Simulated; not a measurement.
# Tb2O4, PBE: a self-consistent calculation at fixed positions

Program: an electronic-structure code (development build), plane waves with its own PAW datasets. The cell is a known structure type with other elements put in, at an estimated volume. It was generated, and needn't be a real material.

## Input

Lengths are in Å, energies in eV and positions fractional. Keys for the starting density, mixing and convergence are left out.

```yaml
crystal:
  lattice:
    - [2.60211525, 2.60211525, 0.0]
    - [-2.60211525, 2.60211525, 0.0]
    - [0.0, 0.0, 5.20423049]
  atoms:
    - { symbol: Tb, position: [0.0, 0.0, 0.0], spin: 7.0 }
    - { symbol: Tb, position: [0.5, 0.5, 0.5], spin: -7.0 }
    - { symbol: O, position: [0.5, 0.0, 0.25] }
    - { symbol: O, position: [0.0, 0.5, 0.75] }
    - { symbol: O, position: [0.5, 0.0, 0.75] }
    - { symbol: O, position: [0.0, 0.5, 0.25] }
kpoints:
  mp_grid: { grid: [5, 5, 4], shift: [0.5, 0.5, 0.5] }
magnetization:
  spin_polarized: true
scf:
  occupations: { method: fermi_dirac }
hamiltonian:
  pseudopotentials: { kind: paw }
  xc: pbe
basis:
  ecutwfc: 420
```

## Result

- Free energy: -22165.3986 eV per cell, -3694.2331 eV per atom (its zero depends on the PAW datasets)
- Energy extrapolated to zero smearing: -22165.3779 eV per cell
- Valence electrons: 62
- k-points at the start of the run: 12
- Spin: collinear
- Total spin moment of the cell: about 0.0 μB

Electrons near each atom are the smooth valence density's integral over a sphere (radii in Å: Tb 1.40, O 0.95). The spheres may overlap, only waves up to 11 Å⁻¹ are summed, and the values aren't ionic charges. The spin moments are the program's own, from other spheres that don't overlap.

| Atom | Electrons | Spin moment, μB |
|---|---|---|
| Tb 1 | 17.01 | 6.22 |
| Tb 2 | 17.01 | -6.22 |
| O 3 | 5.73 | 0.00 |
| O 4 | 5.73 | 0.00 |
| O 5 | 5.73 | 0.00 |
| O 6 | 5.73 | 0.00 |

Long-wave Fourier components of the smooth valence density, as its integral over the cell times exp(-iG·r), in electrons:

| h k l | d, Å | Re | Im |
|---|---|---|---|
| 0 1 1 | 3.005 | 22.9 | 0.00 |
| 0 1 -1 | 3.005 | 22.9 | 0.00 |
| 1 0 1 | 3.005 | 22.9 | 0.00 |
| 1 0 -1 | 3.005 | 22.9 | 0.00 |
| 1 1 0 | 2.602 | 3.88 | 0.00 |
| 1 -1 0 | 2.602 | 3.88 | 0.00 |
| 0 0 2 | 2.602 | 3.88 | 0.00 |
| 0 2 0 | 1.840 | 24.0 | 0.00 |
| 2 0 0 | 1.840 | 24.0 | 0.00 |
| 1 1 2 | 1.840 | 24.0 | 0.00 |
| 1 1 -2 | 1.840 | 24.0 | 0.00 |
| 1 -1 2 | 1.840 | 24.0 | 0.00 |
| 1 -1 -2 | 1.840 | 24.0 | 0.00 |
| 1 2 1 | 1.569 | 9.91 | 0.00 |

This state isn't known to be the ground state. An open f shell has many self-consistent states, and a run often ends in a higher one.
